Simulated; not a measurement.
# TiRb2F6, r2SCAN: a self-consistent calculation at fixed positions

Program: an electronic-structure code (development build), plane waves with its own PAW datasets. The cell is a known structure type with other elements put in, then strained and with its atoms displaced. It was generated, and needn't be a real material.

## Input

Lengths are in Å, energies in eV and positions fractional. Keys for the starting density, mixing and convergence are left out.

```yaml
crystal:
  lattice:
    - [6.285594, 0.18529, -0.054517]
    - [-2.982331, 5.303079, 0.092943]
    - [-0.043908, 0.061087, 5.233684]
  atoms:
    - { symbol: Ti, position: [0.003421, 0.005353, 0.993596] }
    - { symbol: Rb, position: [0.671549, 0.332717, 0.317844] }
    - { symbol: Rb, position: [0.332625, 0.670019, 0.70816] }
    - { symbol: F, position: [0.132707, 0.857587, 0.19644] }
    - { symbol: F, position: [0.148991, 0.287442, 0.193835] }
    - { symbol: F, position: [0.72397, 0.851183, 0.187859] }
    - { symbol: F, position: [0.859115, 0.130738, 0.798015] }
    - { symbol: F, position: [0.28203, 0.148808, 0.787619] }
    - { symbol: F, position: [0.859657, 0.710753, 0.79476] }
kpoints:
  mp_grid: { grid: [3, 4, 4], shift: [0.5, 0.0, 0.5] }
magnetization:
  spin_polarized: false
scf:
  occupations: { method: fermi_dirac }
  lower_state_search: "off"
hamiltonian:
  pseudopotentials: { kind: paw }
  xc: r2scan
total_charge: 1
basis:
  ecutwfc: 500
```

## Result

- Free energy: -13932.0731 eV per cell, -1548.0081 eV per atom (its zero depends on the PAW datasets)
- Energy extrapolated to zero smearing: -13931.9324 eV per cell
- Valence electrons: 71
- k-points at the start of the run: 24
- Spin: not polarised

Electrons near each atom are the smooth valence density's integral over a sphere (radii in Å: Ti 1.40, Rb 1.40, F 0.96). The spheres may overlap, only waves up to 11 Å⁻¹ are summed, and the values aren't ionic charges.

| Atom | Electrons |
|---|---|
| Ti 1 | 12.84 |
| Rb 2 | 7.41 |
| Rb 3 | 7.41 |
| F 4 | 6.70 |
| F 5 | 6.66 |
| F 6 | 6.66 |
| F 7 | 6.74 |
| F 8 | 6.66 |
| F 9 | 6.63 |

Long-wave Fourier components of the smooth valence density, as its integral over the cell times exp(-iG·r), in electrons:

| h k l | d, Å | Re | Im |
|---|---|---|---|
| 1 0 0 | 5.569 | 17.4 | -0.09 |
| 0 1 0 | 5.388 | 16.2 | 0.03 |
| 1 -1 0 | 5.288 | 17.7 | -0.27 |
| 0 0 1 | 5.232 | 17.2 | 1.27 |
| 1 0 -1 | 3.820 | 11.7 | -0.46 |
| 1 0 1 | 3.807 | 16.4 | -0.57 |
| 0 1 1 | 3.800 | 11.7 | 1.68 |
| 1 -1 -1 | 3.771 | 16.8 | 1.30 |
| 0 1 -1 | 3.708 | 15.4 | 0.26 |
| 1 -1 1 | 3.670 | 11.8 | 1.57 |
| 1 1 0 | 3.200 | 7.24 | 0.51 |
| 2 -1 0 | 3.138 | 8.41 | -0.68 |
| 1 -2 0 | 3.040 | 7.26 | 1.00 |
| 2 0 0 | 2.785 | -11.3 | 0.25 |

This state isn't known to be the ground state.
